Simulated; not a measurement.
# O6Ge2Al2, PBE: a self-consistent calculation at fixed positions

Program: an electronic-structure code (development build), plane waves with its own PAW datasets. The cell is a known structure type with other elements put in, at an estimated volume. It was generated, and needn't be a real material.

## Input

Lengths are in Å, energies in eV and positions fractional. Keys for the starting density, mixing and convergence are left out.

```yaml
crystal:
  lattice:
    - [2.484564, 1.434468, 4.031749]
    - [-2.484564, 1.434468, 4.031749]
    - [0.0, -2.868926, 4.031749]
  atoms:
    - { symbol: O, position: [0.7943, 0.7057, 0.25] }
    - { symbol: O, position: [0.25, 0.7943, 0.7057] }
    - { symbol: O, position: [0.7057, 0.25, 0.7943] }
    - { symbol: O, position: [0.2057, 0.2943, 0.75] }
    - { symbol: O, position: [0.75, 0.2057, 0.2943] }
    - { symbol: O, position: [0.2943, 0.75, 0.2057] }
    - { symbol: Ge, position: [0.25, 0.25, 0.25] }
    - { symbol: Ge, position: [0.75, 0.75, 0.75] }
    - { symbol: Al, position: [0.0, 0.0, 0.0] }
    - { symbol: Al, position: [0.5, 0.5, 0.5] }
kpoints:
  mp_grid: { grid: [5, 5, 5], shift: [0.0, 0.0, 0.0] }
magnetization:
  spin_polarized: false
scf:
  occupations: { method: fermi_dirac, width: 0.0328 }
  lower_state_search: "off"
hamiltonian:
  pseudopotentials: { kind: paw }
  xc: pbe
basis:
  ecutwfc: 420
```

## Result

- Free energy: -13069.3058 eV per cell, -1306.9306 eV per atom (its zero depends on the PAW datasets)
- Energy extrapolated to zero smearing: -13069.2956 eV per cell
- Valence electrons: 70
- k-points at the start of the run: 19
- Spin: not polarised

Electrons near each atom are the smooth valence density's integral over a sphere (radii in Å: O 0.95, Ge 1.40, Al 1.40). The spheres may overlap, only waves up to 11 Å⁻¹ are summed, and the values aren't ionic charges.

| Atom | Electrons |
|---|---|
| O 1 | 5.84 |
| O 2 | 5.84 |
| O 3 | 5.84 |
| O 4 | 5.84 |
| O 5 | 5.84 |
| O 6 | 5.84 |
| Ge 7 | 12.50 |
| Ge 8 | 12.50 |
| Al 9 | 5.89 |
| Al 10 | 5.89 |

Long-wave Fourier components of the smooth valence density, as its integral over the cell times exp(-iG·r), in electrons:

| h k l | d, Å | Re | Im |
|---|---|---|---|
| 1 1 0 | 3.506 | -9.79 | 0.00 |
| 0 1 1 | 3.506 | -9.79 | 0.00 |
| 1 0 1 | 3.506 | -9.79 | 0.00 |
| 0 1 -1 | 2.485 | 9.01 | 0.00 |
| 1 0 -1 | 2.485 | 9.01 | 0.00 |
| 1 -1 0 | 2.485 | 9.01 | 0.00 |
| 1 2 1 | 2.474 | 10.2 | 0.00 |
| 2 1 1 | 2.474 | 10.2 | 0.00 |
| 1 1 2 | 2.474 | 10.2 | 0.00 |
| 1 2 0 | 2.115 | 7.16 | 0.00 |
| 2 1 0 | 2.115 | -7.16 | 0.00 |
| 0 2 1 | 2.115 | -7.16 | 0.00 |
| 2 0 1 | 2.115 | 7.16 | 0.00 |
| 0 1 2 | 2.115 | 7.16 | 0.00 |

This state isn't known to be the ground state.
